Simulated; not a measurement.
# K2Se4Nb2, BLYP +U: a self-consistent calculation at fixed positions

Program: an electronic-structure code (development build), plane waves with its own PAW datasets. The cell matches entry 1538427 of the Crystallography Open Database, at 0.995 times its volume per atom.

## Input

Lengths are in Å, energies in eV and positions fractional. Keys for the starting density, mixing and convergence are left out.

```yaml
crystal:
  lattice:
    - [3.47434, 0.0, 0.0]
    - [-1.73717, 3.008868, 0.0]
    - [0.0, 0.0, 17.012284]
  atoms:
    - { symbol: K, position: [0.0, 0.0, 0.0] }
    - { symbol: K, position: [0.0, 0.0, 0.5] }
    - { symbol: Se, position: [0.3333, 0.6667, 0.152] }
    - { symbol: Se, position: [0.6666, 0.3333, 0.652] }
    - { symbol: Se, position: [0.3333, 0.6667, 0.348] }
    - { symbol: Se, position: [0.6667, 0.3334, 0.848] }
    - { symbol: Nb, position: [0.0, 0.0, 0.25] }
    - { symbol: Nb, position: [0.0, 0.0, 0.75] }
kpoints:
  mp_grid: { grid: [6, 6, 1], shift: [0.0, 0.0, 0.5] }
magnetization:
  spin_polarized: true
scf:
  occupations: { method: methfessel_paxton, width: 0.1121 }
hamiltonian:
  pseudopotentials: { kind: paw }
  xc: blyp
  hubbard:
    projectors: all-electron-ortho-atomic
    sites:
      - { species: Nb, l: d, u_eff: 3.75 }
      - { species: Se, l: p, u_eff: 0.0 }
    v: [{ species: [Nb, Se], l: [d, p], v: 1.57, r_cut: 3.13 }]
basis:
  ecutwfc: 420
```

## Result

- Free energy: -34140.2864 eV per cell, -4267.5358 eV per atom (its zero depends on the PAW datasets)
- Energy extrapolated to zero smearing: -34140.2864 eV per cell
- Valence electrons: 108
- k-points at the start of the run: 13
- Spin: collinear, with every site's spin moment under 0.01 μB

Electrons near each atom are the smooth valence density's integral over a sphere (radii in Å: K 1.40, Se 1.40, Nb 1.40). The spheres may overlap, only waves up to 11 Å⁻¹ are summed, and the values aren't ionic charges.

| Atom | Electrons |
|---|---|
| K 1 | 7.90 |
| K 2 | 7.90 |
| Se 3 | 15.25 |
| Se 4 | 15.25 |
| Se 5 | 15.25 |
| Se 6 | 15.25 |
| Nb 7 | 11.46 |
| Nb 8 | 11.46 |

Long-wave Fourier components of the smooth valence density, as its integral over the cell times exp(-iG·r), in electrons:

| h k l | d, Å | Re | Im |
|---|---|---|---|
| 0 0 2 | 8.506 | -27.7 | 0.00 |
| 0 0 4 | 4.253 | -9.86 | 0.00 |
| 0 1 0 | 3.009 | 1.90 | 0.00 |
| 1 0 0 | 3.009 | 1.90 | 0.00 |
| 1 -1 0 | 3.009 | 1.89 | -0.01 |
| 0 1 1 | 2.963 | 30.7 | 0.00 |
| 0 1 -1 | 2.963 | -30.7 | 0.01 |
| 1 0 1 | 2.963 | -30.7 | 0.00 |
| 1 0 -1 | 2.963 | 30.7 | 0.01 |
| 1 -1 1 | 2.963 | 30.7 | 0.01 |
| 1 -1 -1 | 2.963 | -30.7 | -0.01 |
| 0 1 2 | 2.837 | 3.85 | -0.01 |
| 0 1 -2 | 2.837 | 3.85 | 0.00 |
| 1 0 2 | 2.837 | 3.85 | 0.01 |

This state isn't known to be the ground state.
